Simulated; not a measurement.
# NbO8P2I, a composed functional: a self-consistent calculation at fixed positions

Program: an electronic-structure code (development build), plane waves with its own PAW datasets. The cell is a known structure type with other elements put in, then strained and with its atoms displaced. It was generated, and needn't be a real material.

## Input

Lengths are in Å, energies in eV and positions fractional. Keys for the starting density, mixing and convergence are left out.

```yaml
crystal:
  lattice:
    - [4.395258, 2.651928, 0.109486]
    - [4.400136, -2.660028, 0.082164]
    - [0.306563, -0.04657, -9.041633]
  atoms:
    - { symbol: Nb, position: [0.01348, 0.00475, 0.502092] }
    - { symbol: O, position: [0.78691, 0.784209, 0.571578] }
    - { symbol: O, position: [0.21491, 0.204451, 0.431645] }
    - { symbol: O, position: [0.676265, 0.69608, 0.849985] }
    - { symbol: O, position: [0.319884, 0.321421, 0.144688] }
    - { symbol: O, position: [0.285066, 0.791876, 0.653777] }
    - { symbol: O, position: [0.215712, 0.681337, 0.34526] }
    - { symbol: O, position: [0.669284, 0.237746, 0.355183] }
    - { symbol: O, position: [0.771562, 0.316695, 0.651425] }
    - { symbol: P, position: [0.629654, 0.658383, 0.690956] }
    - { symbol: P, position: [0.363564, 0.351648, 0.302539] }
    - { symbol: I, position: [0.012456, 0.986006, 0.992391] }
kpoints:
  mp_grid: { grid: [4, 4, 2], shift: [0.0, 0.5, 0.0] }
magnetization:
  spin_polarized: false
scf:
  occupations: { method: fermi_dirac }
  lower_state_search: "off"
hamiltonian:
  pseudopotentials: { kind: paw }
  xc: { exchange: r2scan, correlation: pbe }
basis:
  ecutwfc: 500
```

## Result

- Free energy: -18160.2857 eV per cell, -1513.3571 eV per atom (its zero depends on the PAW datasets)
- Energy extrapolated to zero smearing: -18160.1450 eV per cell
- Valence electrons: 88
- k-points at the start of the run: 16
- Spin: not polarised

Electrons near each atom are the smooth valence density's integral over a sphere (radii in Å: Nb 1.40, O 0.95, P 1.39, I 1.40). The spheres may overlap, only waves up to 11 Å⁻¹ are summed, and the values aren't ionic charges.

| Atom | Electrons |
|---|---|
| Nb 1 | 11.77 |
| O 2 | 5.86 |
| O 3 | 5.85 |
| O 4 | 5.84 |
| O 5 | 5.88 |
| O 6 | 5.95 |
| O 7 | 5.94 |
| O 8 | 6.03 |
| O 9 | 5.90 |
| P 10 | 8.77 |
| P 11 | 9.48 |
| I 12 | 14.72 |

Long-wave Fourier components of the smooth valence density, as its integral over the cell times exp(-iG·r), in electrons:

| h k l | d, Å | Re | Im |
|---|---|---|---|
| 0 0 1 | 9.046 | -16.0 | 1.18 |
| 0 1 0 | 4.550 | 14.7 | 1.09 |
| 1 0 0 | 4.544 | 14.1 | -2.32 |
| 0 0 2 | 4.523 | 14.7 | 0.70 |
| 1 1 0 | 4.398 | 21.9 | 0.07 |
| 0 1 1 | 4.090 | -14.7 | 3.58 |
| 1 0 -1 | 4.065 | 17.1 | -1.80 |
| 1 0 1 | 4.056 | -14.4 | 0.83 |
| 0 1 -1 | 4.041 | 17.6 | -0.39 |
| 1 1 1 | 3.974 | 15.9 | 1.76 |
| 1 1 -1 | 3.937 | -19.0 | 0.48 |
| 0 1 2 | 3.232 | 23.3 | 0.45 |
| 1 0 -2 | 3.210 | 20.9 | -0.79 |
| 1 0 2 | 3.201 | 22.8 | -1.14 |

This state isn't known to be the ground state.
